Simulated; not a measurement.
# YZn, a composed functional: a self-consistent calculation at fixed positions

Program: an electronic-structure code (development build), plane waves with its own PAW datasets. The cell matches entry 1539459 of the Crystallography Open Database, at 1.042 times its volume per atom.

## Input

Lengths are in Å, energies in eV and positions fractional. Keys for the starting density, mixing and convergence are left out.

```yaml
crystal:
  lattice:
    - [3.609647, 0.0, 0.0]
    - [0.0, 3.609647, 0.0]
    - [0.0, 0.0, 3.609647]
  atoms:
    - { symbol: "Y", position: [0.0, 0.0, 0.0] }
    - { symbol: Zn, position: [0.5, 0.5, 0.5] }
kpoints:
  mp_grid: { grid: [3, 3, 3], shift: [0, 0, 0] }
magnetization:
  spin_polarized: false
scf:
  occupations: { method: fermi_dirac }
hamiltonian:
  pseudopotentials: { kind: paw }
  xc:
    exchange: pbe
    correlation: pbe
    exx: { coeff: 0.179, omega: 0.234 }
basis:
  ecutwfc: 420
```

## Result

The hybrid ran on the mesh above. Its free energy and density were then corrected to a 5×5×5 mesh, by adding the change that a PBE run showed between the two meshes.

- Free energy: -7170.1198 eV per cell, -3585.0599 eV per atom (its zero depends on the PAW datasets)
- Valence electrons: 23
- k-points at the start of the run: 4
- Spin: not polarised

Electrons near each atom are the smooth valence density's integral over a sphere (radii in Å: Y 1.40, Zn 1.40). The spheres may overlap, only waves up to 11 Å⁻¹ are summed, and the values aren't ionic charges.

| Atom | Electrons |
|---|---|
| Y 1 | 8.85 |
| Zn 2 | 11.17 |

Long-wave Fourier components of the smooth valence density, as its integral over the cell times exp(-iG·r), in electrons:

| h k l | d, Å | Re | Im |
|---|---|---|---|
| 0 0 1 | 3.610 | -3.05 | 0.00 |
| 0 1 0 | 3.610 | -3.05 | 0.00 |
| 1 0 0 | 3.610 | -3.05 | 0.00 |
| 0 1 1 | 2.552 | 11.9 | 0.00 |
| 0 1 -1 | 2.552 | 11.9 | 0.00 |
| 1 0 1 | 2.552 | 11.9 | 0.00 |
| 1 0 -1 | 2.552 | 11.9 | 0.00 |
| 1 1 0 | 2.552 | 11.9 | 0.00 |
| 1 -1 0 | 2.552 | 11.9 | 0.00 |
| 1 1 1 | 2.084 | -3.37 | 0.00 |
| 1 1 -1 | 2.084 | -3.37 | 0.00 |
| 1 -1 1 | 2.084 | -3.37 | 0.00 |
| 1 -1 -1 | 2.084 | -3.37 | 0.00 |
| 0 0 2 | 1.805 | 8.11 | 0.00 |

This state isn't known to be the ground state.
